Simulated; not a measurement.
# B6Cr2Th, PBE: a self-consistent calculation at fixed positions

Program: an electronic-structure code (development build), plane waves with its own PAW datasets. The cell is strained, with displaced atoms. It was generated, and needn't be a real material.

## Input

Lengths are in Å, energies in eV and positions fractional. Keys for the starting density, mixing and convergence are left out.

```yaml
crystal:
  lattice:
    - [-1.569859, 3.25142, 4.11647]
    - [3.122083, -0.008886, 0.000344]
    - [1.551313, 3.243044, -4.116872]
  atoms:
    - { symbol: B, position: [0.514494, 0.251215, 0.90186] }
    - { symbol: B, position: [0.055304, 0.29307, 0.496486] }
    - { symbol: B, position: [0.448195, 0.748166, 0.03359] }
    - { symbol: B, position: [0.919873, 0.726065, 0.518883] }
    - { symbol: Cr, position: [0.343015, 0.804133, 0.662548] }
    - { symbol: Cr, position: [0.618456, 0.138963, 0.361158] }
    - { symbol: Th, position: [0.983668, 0.050276, 0.994851] }
    - { symbol: B, position: [0.628172, 0.519345, 0.632228] }
    - { symbol: B, position: [0.313851, 0.507656, 0.318972] }
kpoints:
  mp_grid: { grid: [4, 6, 4], shift: [0.5, 0.0, 0.0] }
magnetization:
  spin_polarized: false
scf:
  occupations: { method: fermi_dirac, width: 0.0139 }
  lower_state_search: "off"
hamiltonian:
  pseudopotentials: { kind: paw }
  xc: pbe
basis:
  ecutwfc: 420
```

## Result

- Free energy: -20927.7059 eV per cell, -2325.3007 eV per atom (its zero depends on the PAW datasets)
- Energy extrapolated to zero smearing: -20927.7046 eV per cell
- Valence electrons: 58
- k-points at the start of the run: 48
- Spin: not polarised

Electrons near each atom are the smooth valence density's integral over a sphere (radii in Å: B 1.15, Cr 1.40, Th 1.40). The spheres may overlap, only waves up to 11 Å⁻¹ are summed, and the values aren't ionic charges.

| Atom | Electrons |
|---|---|
| B 1 | 3.66 |
| B 2 | 3.41 |
| B 3 | 3.59 |
| B 4 | 3.43 |
| Cr 5 | 14.71 |
| Cr 6 | 14.29 |
| Th 7 | 8.84 |
| B 8 | 3.55 |
| B 9 | 3.28 |

Long-wave Fourier components of the smooth valence density, as the integral over the cell of the density times exp(-iG·r), in electrons:

| h k l | d, Å | Re | Im |
|---|---|---|---|
| 0 0 1 | 5.099 | -9.03 | 2.02 |
| 1 0 0 | 5.099 | -10.4 | -1.75 |
| 1 0 -1 | 4.117 | -1.55 | -0.64 |
| 1 0 1 | 3.247 | 17.1 | -0.04 |
| 0 1 0 | 2.919 | 9.17 | 0.78 |
| 1 -1 -1 | 2.919 | 11.7 | 1.27 |
| 1 -1 0 | 2.820 | -13.3 | 2.83 |
| 0 1 1 | 2.808 | -12.0 | -2.59 |
| 0 0 2 | 2.550 | -0.05 | 1.11 |
| 2 0 0 | 2.549 | 2.46 | 0.26 |
| 1 0 -2 | 2.528 | 16.8 | 5.01 |
| 2 0 -1 | 2.528 | 15.5 | 4.57 |
| 0 1 -1 | 2.327 | 8.79 | 0.86 |
| 2 -1 -1 | 2.326 | 3.70 | 0.99 |

This state isn't known to be the ground state. Spin polarisation was switched off, and a magnetic state may lie much lower.
